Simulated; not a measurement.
# F11Hf2VNa, PBE: a self-consistent calculation at fixed positions

Program: an electronic-structure code (development build), plane waves with its own PAW datasets. The cell is disordered. It was generated, and needn't be a real material.

## Input

Lengths are in Å, energies in eV and positions fractional. Keys for the starting density, mixing and convergence are left out.

```yaml
crystal:
  lattice:
    - [6.37857, -0.479281, -0.860115]
    - [-0.263012, 7.110115, 0.897524]
    - [0.582396, 0.284669, 4.770248]
  atoms:
    - { symbol: F, position: [0.580825, 0.724763, 0.614693] }
    - { symbol: F, position: [0.838777, 0.75948, 0.44251] }
    - { symbol: Hf, position: [0.857233, 0.243242, 0.080966] }
    - { symbol: Hf, position: [0.510035, 0.082924, 0.611968] }
    - { symbol: V, position: [0.173355, 0.386151, 0.554117] }
    - { symbol: F, position: [0.766336, 0.431458, 0.534508] }
    - { symbol: F, position: [0.528029, 0.547524, 0.382053] }
    - { symbol: F, position: [0.14698, 0.746579, 0.459733] }
    - { symbol: F, position: [0.376986, 0.999243, 0.134574] }
    - { symbol: F, position: [0.098261, 0.963855, 0.21297] }
    - { symbol: F, position: [0.91293, 0.585728, 0.236374] }
    - { symbol: F, position: [0.909744, 0.771318, 0.811648] }
    - { symbol: Na, position: [0.27494, 0.675989, 0.981732] }
    - { symbol: F, position: [0.00194, 0.995362, 0.55703] }
    - { symbol: F, position: [0.661999, 0.882246, 0.157276] }
kpoints:
  mp_grid: { grid: [3, 3, 4], shift: [0.5, 0.5, 0.5] }
magnetization:
  spin_polarized: false
scf:
  occupations: { method: fermi_dirac }
  lower_state_search: "off"
hamiltonian:
  pseudopotentials: { kind: paw }
  xc: pbe
basis:
  ecutwfc: 420
```

## Result

- Free energy: -44704.9648 eV per cell, -2980.3310 eV per atom (its zero depends on the PAW datasets)
- Energy extrapolated to zero smearing: -44704.7061 eV per cell
- Valence electrons: 151
- k-points at the start of the run: 18
- Spin: not polarised

Electrons near each atom are the smooth valence density's integral over a sphere (radii in Å: F 0.96, Hf 1.40, V 1.40, Na 1.40). The spheres may overlap, only waves up to 11 Å⁻¹ are summed, and the values aren't ionic charges.

| Atom | Electrons |
|---|---|
| F 1 | 6.55 |
| F 2 | 6.45 |
| Hf 3 | 23.43 |
| Hf 4 | 23.33 |
| V 5 | 11.43 |
| F 6 | 6.56 |
| F 7 | 6.56 |
| F 8 | 6.59 |
| F 9 | 6.59 |
| F 10 | 6.56 |
| F 11 | 6.56 |
| F 12 | 6.48 |
| Na 13 | 8.21 |
| F 14 | 6.52 |
| F 15 | 6.53 |

Long-wave Fourier components of the smooth valence density, as its integral over the cell times exp(-iG·r), in electrons:

| h k l | d, Å | Re | Im |
|---|---|---|---|
| 0 1 0 | 7.001 | 15.6 | 0.22 |
| 1 0 0 | 6.402 | 6.35 | 16.8 |
| 1 -1 0 | 5.051 | -23.8 | -0.64 |
| 0 0 1 | 4.737 | -21.2 | -9.29 |
| 1 1 0 | 4.454 | -4.82 | -1.39 |
| 0 1 1 | 4.293 | 5.35 | -3.13 |
| 1 0 1 | 3.819 | 21.2 | -10.4 |
| 1 0 -1 | 3.797 | 8.79 | 21.0 |
| 1 -1 -1 | 3.690 | -18.6 | 17.6 |
| 0 1 -1 | 3.635 | 1.74 | -10.6 |
| 0 2 0 | 3.500 | -6.52 | -9.79 |
| 1 1 1 | 3.453 | 6.66 | -29.3 |
| 1 -1 1 | 3.260 | -14.9 | 16.8 |
| 1 -2 0 | 3.248 | -21.0 | -37.8 |

This state isn't known to be the ground state.
